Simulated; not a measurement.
# Na2Be2F2, a composed functional: a self-consistent calculation at fixed positions

Program: an electronic-structure code (development build), plane waves with its own PAW datasets. The cell is a known structure type with other elements put in, at an estimated volume. It was generated, and needn't be a real material.

## Input

Lengths are in Å, energies in eV and positions fractional. Keys for the starting density, mixing and convergence are left out.

```yaml
crystal:
  lattice:
    - [3.492524, 0.0, 0.0]
    - [-1.746262, 3.024617, 0.0]
    - [0.0, 0.0, 8.180917]
  atoms:
    - { symbol: Na, position: [0.0, 0.0, 0.0] }
    - { symbol: Na, position: [0.0, 0.0, 0.5] }
    - { symbol: Be, position: [0.3333, 0.6667, 0.75] }
    - { symbol: Be, position: [0.6666, 0.3333, 0.25] }
    - { symbol: F, position: [0.3333, 0.6667, 0.25] }
    - { symbol: F, position: [0.6666, 0.3333, 0.75] }
kpoints:
  mp_grid: { grid: [6, 6, 3], shift: [0.0, 0.0, 0.0] }
magnetization:
  spin_polarized: false
scf:
  occupations: { method: fermi_dirac }
  lower_state_search: "off"
hamiltonian:
  pseudopotentials: { kind: paw }
  xc: { exchange: { pbe: 0.67, b88: 0.33 }, correlation: pbesol }
basis:
  ecutwfc: 420
```

## Result

- Free energy: -4782.1831 eV per cell, -797.0305 eV per atom (its zero depends on the PAW datasets)
- Energy extrapolated to zero smearing: -4782.1516 eV per cell
- Valence electrons: 36
- k-points at the start of the run: 26
- Spin: not polarised

Electrons near each atom are the smooth valence density's integral over a sphere (radii in Å: Na 1.40, Be 1.31, F 0.96). The spheres may overlap, only waves up to 11 Å⁻¹ are summed, and the values aren't ionic charges.

| Atom | Electrons |
|---|---|
| Na 1 | 8.37 |
| Na 2 | 8.37 |
| Be 3 | 1.52 |
| Be 4 | 1.52 |
| F 5 | 6.65 |
| F 6 | 6.65 |

Long-wave Fourier components of the smooth valence density, as its integral over the cell times exp(-iG·r), in electrons:

| h k l | d, Å | Re | Im |
|---|---|---|---|
| 0 0 2 | 4.090 | 1.03 | 0.00 |
| 0 1 0 | 3.025 | 7.35 | 0.00 |
| 1 0 0 | 3.025 | 7.34 | 0.00 |
| 1 -1 0 | 3.025 | 7.34 | 0.00 |
| 0 1 1 | 2.837 | 8.48 | 0.00 |
| 0 1 -1 | 2.837 | -8.48 | 0.00 |
| 1 0 1 | 2.837 | -8.48 | 0.00 |
| 1 0 -1 | 2.837 | 8.48 | 0.00 |
| 1 -1 1 | 2.837 | 8.48 | 0.00 |
| 1 -1 -1 | 2.837 | -8.48 | 0.00 |
| 0 1 2 | 2.432 | 16.9 | 0.00 |
| 0 1 -2 | 2.432 | 16.9 | 0.00 |
| 1 0 2 | 2.432 | 16.9 | 0.00 |
| 1 0 -2 | 2.432 | 16.9 | 0.00 |

This state isn't known to be the ground state.
